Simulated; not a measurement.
# O8Zr4, a composed functional: a self-consistent calculation at fixed positions

Program: an electronic-structure code (development build), plane waves with its own PAW datasets. The cell matches entry 1528984 of the Crystallography Open Database, at 0.973 times its volume per atom.

## Input

Lengths are in Å, energies in eV and positions fractional. Keys for the starting density, mixing and convergence are left out.

```yaml
crystal:
  lattice:
    - [5.09913937, 0.0, 0.0]
    - [0.0, 5.16057239, 0.0]
    - [-0.84652729, 0.0, 5.19841316]
  atoms:
    - { symbol: O, position: [0.07, 0.3317, 0.3447] }
    - { symbol: O, position: [0.93, 0.8317, 0.1553] }
    - { symbol: O, position: [0.93, 0.6683, 0.6553] }
    - { symbol: O, position: [0.07, 0.1683, 0.8447] }
    - { symbol: O, position: [0.4496, 0.7569, 0.4792] }
    - { symbol: O, position: [0.5504, 0.2569, 0.0208] }
    - { symbol: O, position: [0.5504, 0.2431, 0.5208] }
    - { symbol: O, position: [0.4496, 0.7431, 0.9792] }
    - { symbol: Zr, position: [0.2754, 0.0395, 0.2083] }
    - { symbol: Zr, position: [0.7246, 0.5395, 0.2917] }
    - { symbol: Zr, position: [0.7246, 0.9605, 0.7917] }
    - { symbol: Zr, position: [0.2754, 0.4605, 0.7083] }
kpoints:
  mp_grid: { grid: [4, 4, 4], shift: [0.5, 0.5, 0.5] }
magnetization:
  spin_polarized: false
scf:
  occupations: { method: fermi_dirac }
  lower_state_search: "off"
hamiltonian:
  pseudopotentials: { kind: paw }
  xc: { exchange: { rpw86: 0.81, rpbe: 0.19 }, correlation: lda }
basis:
  ecutwfc: 420
```

## Result

- Free energy: -21710.6002 eV per cell, -1809.2167 eV per atom (its zero depends on the PAW datasets)
- Energy extrapolated to zero smearing: -21710.6002 eV per cell
- Valence electrons: 96
- k-points at the start of the run: 16
- Spin: not polarised

Electrons near each atom are the smooth valence density's integral over a sphere (radii in Å: O 0.95, Zr 1.40). The spheres may overlap, only waves up to 11 Å⁻¹ are summed, and the values aren't ionic charges.

| Atom | Electrons |
|---|---|
| O 1 | 5.88 |
| O 2 | 5.88 |
| O 3 | 5.88 |
| O 4 | 5.88 |
| O 5 | 5.87 |
| O 6 | 5.87 |
| O 7 | 5.87 |
| O 8 | 5.87 |
| Zr 9 | 10.40 |
| Zr 10 | 10.40 |
| Zr 11 | 10.40 |
| Zr 12 | 10.40 |

Long-wave Fourier components of the smooth valence density, as its integral over the cell times exp(-iG·r), in electrons:

| h k l | d, Å | Re | Im |
|---|---|---|---|
| 1 0 0 | 5.033 | -6.49 | 0.00 |
| 0 1 1 | 3.662 | 11.9 | 0.00 |
| 0 1 -1 | 3.662 | 11.9 | 0.00 |
| 1 1 0 | 3.603 | -7.98 | 0.00 |
| 1 -1 0 | 3.603 | 7.98 | 0.00 |
| 1 1 -1 | 3.135 | 24.0 | 0.00 |
| 1 -1 -1 | 3.135 | 24.0 | 0.00 |
| 1 1 1 | 2.814 | -12.9 | 0.00 |
| 1 -1 1 | 2.814 | -12.9 | 0.00 |
| 0 0 2 | 2.599 | -7.32 | 0.00 |
| 0 2 0 | 2.580 | -7.92 | 0.00 |
| 2 0 0 | 2.516 | 5.43 | 0.00 |
| 1 0 -2 | 2.478 | -15.9 | 0.00 |
| 0 1 2 | 2.321 | 6.17 | 0.00 |

This state isn't known to be the ground state.
